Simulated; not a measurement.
# Cs4Sn2As4, r2SCANh: a self-consistent calculation at fixed positions

Program: an electronic-structure code (development build), plane waves with its own PAW datasets. The cell matches entry 1008524 of the Crystallography Open Database, at 1.048 times its volume per atom.

## Input

Lengths are in Å, energies in eV and positions fractional. Keys for the starting density, mixing and convergence are left out.

```yaml
crystal:
  lattice:
    - [0.0, 0.0, 7.061563]
    - [7.442926, -3.926871, 3.530782]
    - [7.442926, 3.926871, -3.530782]
  atoms:
    - { symbol: Cs, position: [0.34, 0.0129, 0.6929] }
    - { symbol: Cs, position: [0.66, 0.9871, 0.3071] }
    - { symbol: Cs, position: [0.16, 0.6929, 0.0129] }
    - { symbol: Cs, position: [0.84, 0.3071, 0.9871] }
    - { symbol: Sn, position: [0.25, 0.5, 0.5] }
    - { symbol: Sn, position: [0.75, 0.5, 0.5] }
    - { symbol: As, position: [0.3252, 0.773, 0.4234] }
    - { symbol: As, position: [0.6748, 0.227, 0.5766] }
    - { symbol: As, position: [0.1748, 0.4234, 0.773] }
    - { symbol: As, position: [0.8252, 0.5766, 0.227] }
kpoints:
  mp_grid: { grid: [2, 2, 2], shift: [0, 0, 0] }
magnetization:
  spin_polarized: false
scf:
  occupations: { method: fermi_dirac }
hamiltonian:
  pseudopotentials: { kind: paw }
  xc: r2scanh
basis:
  ecutwfc: 500
```

## Result

The hybrid ran on the mesh above. Its free energy and density were then corrected to a 4×3×3 mesh, by adding the change that an r2SCAN run showed between the two meshes.

- Free energy: -54284.1212 eV per cell, -5428.4121 eV per atom (its zero depends on the PAW datasets)
- Valence electrons: 124
- k-points at the start of the run: 5
- Spin: not polarised

Electrons near each atom are the smooth valence density's integral over a sphere (radii in Å: Cs 1.40, Sn 1.40, As 1.40). The spheres may overlap, only waves up to 11 Å⁻¹ are summed, and the values aren't ionic charges.

| Atom | Electrons |
|---|---|
| Cs 1 | 6.68 |
| Cs 2 | 6.68 |
| Cs 3 | 6.68 |
| Cs 4 | 6.68 |
| Sn 5 | 12.24 |
| Sn 6 | 12.24 |
| As 7 | 14.03 |
| As 8 | 14.03 |
| As 9 | 14.03 |
| As 10 | 14.03 |

Long-wave Fourier components of the smooth valence density, as its integral over the cell times exp(-iG·r), in electrons:

| h k l | d, Å | Re | Im |
|---|---|---|---|
| 0 1 1 | 7.443 | 35.8 | 0.00 |
| 0 0 1 | 6.946 | -36.3 | 0.00 |
| 0 1 0 | 6.946 | -36.3 | 0.00 |
| 1 1 1 | 4.291 | -25.0 | 0.00 |
| 1 -1 -1 | 4.291 | 25.0 | 0.00 |
| 1 0 -2 | 4.291 | -25.0 | 0.00 |
| 1 2 0 | 4.291 | 25.0 | 0.00 |
| 0 1 2 | 4.195 | -23.8 | 0.00 |
| 0 2 1 | 4.195 | -23.8 | 0.00 |
| 0 1 -1 | 3.927 | -15.6 | 0.00 |
| 0 2 2 | 3.721 | -31.2 | 0.00 |
| 2 1 -1 | 3.531 | 42.7 | 0.00 |
| 0 0 2 | 3.473 | 11.1 | 0.00 |
| 0 2 0 | 3.473 | 11.1 | 0.00 |

This state isn't known to be the ground state.
